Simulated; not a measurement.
# GdO3Ni, PBE +U: a self-consistent calculation at fixed positions

Program: an electronic-structure code (development build), plane waves with its own PAW datasets. The cell is a known structure type with other elements put in, at an estimated volume. It was generated, and needn't be a real material.

## Input

Lengths are in Å, energies in eV and positions fractional. Keys for the starting density, mixing and convergence are left out.

```yaml
crystal:
  lattice:
    - [3.73596133, 0.0, 0.0]
    - [0.0, 3.73596133, 0.0]
    - [0.0, 0.0, 3.73596133]
  atoms:
    - { symbol: Gd, position: [0.0, 0.0, 0.0] }
    - { symbol: O, position: [0.5, 0.5, 0.0] }
    - { symbol: O, position: [0.0, 0.5, 0.5] }
    - { symbol: O, position: [0.5, 0.0, 0.5] }
    - { symbol: Ni, position: [0.5, 0.5, 0.5] }
kpoints:
  mp_grid: { grid: [5, 5, 5], shift: [0.0, 0.0, 0.0] }
magnetization:
  spin_polarized: true
scf:
  occupations: { method: fermi_dirac }
hamiltonian:
  pseudopotentials: { kind: paw }
  xc: pbe
  hubbard:
    projectors: all-electron-ortho-atomic
    sites: [{ species: Ni, l: d, u_eff: 3.14 }]
basis:
  ecutwfc: 420
```

## Result

- Free energy: -16875.3015 eV per cell, -3375.0603 eV per atom (its zero depends on the PAW datasets)
- Energy extrapolated to zero smearing: -16875.2858 eV per cell
- Valence electrons: 54
- k-points at the start of the run: 10
- Spin: collinear
- Total spin moment of the cell: about 8.0 μB

Electrons near each atom are the smooth valence density's integral over a sphere (radii in Å: Gd 1.40, O 0.95, Ni 1.38). The spheres may overlap, only waves up to 11 Å⁻¹ are summed, and the values aren't ionic charges. The spin moments are the program's own, from other spheres that don't overlap.

| Atom | Electrons | Spin moment, μB |
|---|---|---|
| Gd 1 | 15.59 | 6.88 |
| O 2 | 5.73 | -0.01 |
| O 3 | 5.73 | -0.01 |
| O 4 | 5.73 | -0.01 |
| Ni 5 | 19.22 | 1.00 |

Eigenvalues of the Hubbard occupation matrices (spin up; spin down):

- Ni 5 3d: 0.81 0.81 0.99 0.99 0.99; 0.31 0.31 0.99 0.99 0.99

Long-wave Fourier components of the smooth valence density, as the integral over the cell of the density times exp(-iG·r), in electrons:

| h k l | d, Å | Re | Im |
|---|---|---|---|
| 0 0 1 | 3.736 | -7.47 | 0.00 |
| 0 1 0 | 3.736 | -7.47 | 0.00 |
| 1 0 0 | 3.736 | -7.47 | 0.00 |
| 0 1 1 | 2.642 | 17.7 | 0.00 |
| 0 1 -1 | 2.642 | 17.7 | 0.00 |
| 1 0 1 | 2.642 | 17.7 | 0.00 |
| 1 0 -1 | 2.642 | 17.7 | 0.00 |
| 1 1 0 | 2.642 | 17.7 | 0.00 |
| 1 -1 0 | 2.642 | 17.7 | 0.00 |
| 1 1 1 | 2.157 | 6.24 | 0.00 |
| 1 1 -1 | 2.157 | 6.24 | 0.00 |
| 1 -1 1 | 2.157 | 6.24 | 0.00 |
| 1 -1 -1 | 2.157 | 6.24 | 0.00 |
| 0 0 2 | 1.868 | 23.8 | 0.00 |

This state isn't known to be the ground state.
